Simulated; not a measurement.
# ErGaPd3, a composed functional: a self-consistent calculation at fixed positions

Program: an electronic-structure code (development build), plane waves with its own PAW datasets. The cell is a known structure type with other elements put in, at an estimated volume. It was generated, and needn't be a real material.

## Input

Lengths are in Å, energies in eV and positions fractional. Keys for the starting density, mixing and convergence are left out.

```yaml
crystal:
  lattice:
    - [4.220709, 0.0, 0.0]
    - [0.0, 4.220709, 0.0]
    - [0.0, 0.0, 4.220709]
  atoms:
    - { symbol: Er, position: [0.0, 0.0, 0.0] }
    - { symbol: Ga, position: [0.5, 0.5, 0.5] }
    - { symbol: Pd, position: [0.0, 0.5, 0.5] }
    - { symbol: Pd, position: [0.5, 0.0, 0.5] }
    - { symbol: Pd, position: [0.5, 0.5, 0.0] }
kpoints:
  mp_grid: { grid: [4, 4, 4], shift: [0.0, 0.0, 0.0] }
magnetization:
  spin_polarized: false
scf:
  occupations: { method: fermi_dirac, width: 0.0379 }
  lower_state_search: "off"
hamiltonian:
  pseudopotentials: { kind: paw }
  xc: { exchange: pbe, correlation: pbe }
basis:
  ecutwfc: 420
```

## Result

- Free energy: -36785.3352 eV per cell, -7357.0670 eV per atom (its zero depends on the PAW datasets)
- Energy extrapolated to zero smearing: -36785.2438 eV per cell
- Valence electrons: 89
- k-points at the start of the run: 10
- Spin: not polarised

Electrons near each atom are the smooth valence density's integral over a sphere (radii in Å: Er 1.40, Ga 1.40, Pd 1.40). The spheres may overlap, only waves up to 11 Å⁻¹ are summed, and the values aren't ionic charges.

| Atom | Electrons |
|---|---|
| Er 1 | 20.16 |
| Ga 2 | 14.92 |
| Pd 3 | 17.89 |
| Pd 4 | 17.89 |
| Pd 5 | 17.89 |

Long-wave Fourier components of the smooth valence density, as its integral over the cell times exp(-iG·r), in electrons:

| h k l | d, Å | Re | Im |
|---|---|---|---|
| 0 0 1 | 4.221 | -7.51 | 0.00 |
| 0 1 0 | 4.221 | -7.51 | 0.00 |
| 1 0 0 | 4.221 | -7.51 | 0.00 |
| 0 1 1 | 2.985 | 11.9 | 0.00 |
| 0 1 -1 | 2.985 | 11.9 | 0.00 |
| 1 0 1 | 2.985 | 11.9 | 0.00 |
| 1 0 -1 | 2.985 | 11.9 | 0.00 |
| 1 1 0 | 2.985 | 11.9 | 0.00 |
| 1 -1 0 | 2.985 | 11.9 | 0.00 |
| 1 1 1 | 2.437 | 33.2 | 0.00 |
| 1 1 -1 | 2.437 | 33.2 | 0.00 |
| 1 -1 1 | 2.437 | 33.2 | 0.00 |
| 1 -1 -1 | 2.437 | 33.2 | 0.00 |
| 0 0 2 | 2.110 | 42.1 | 0.00 |

This state isn't known to be the ground state.
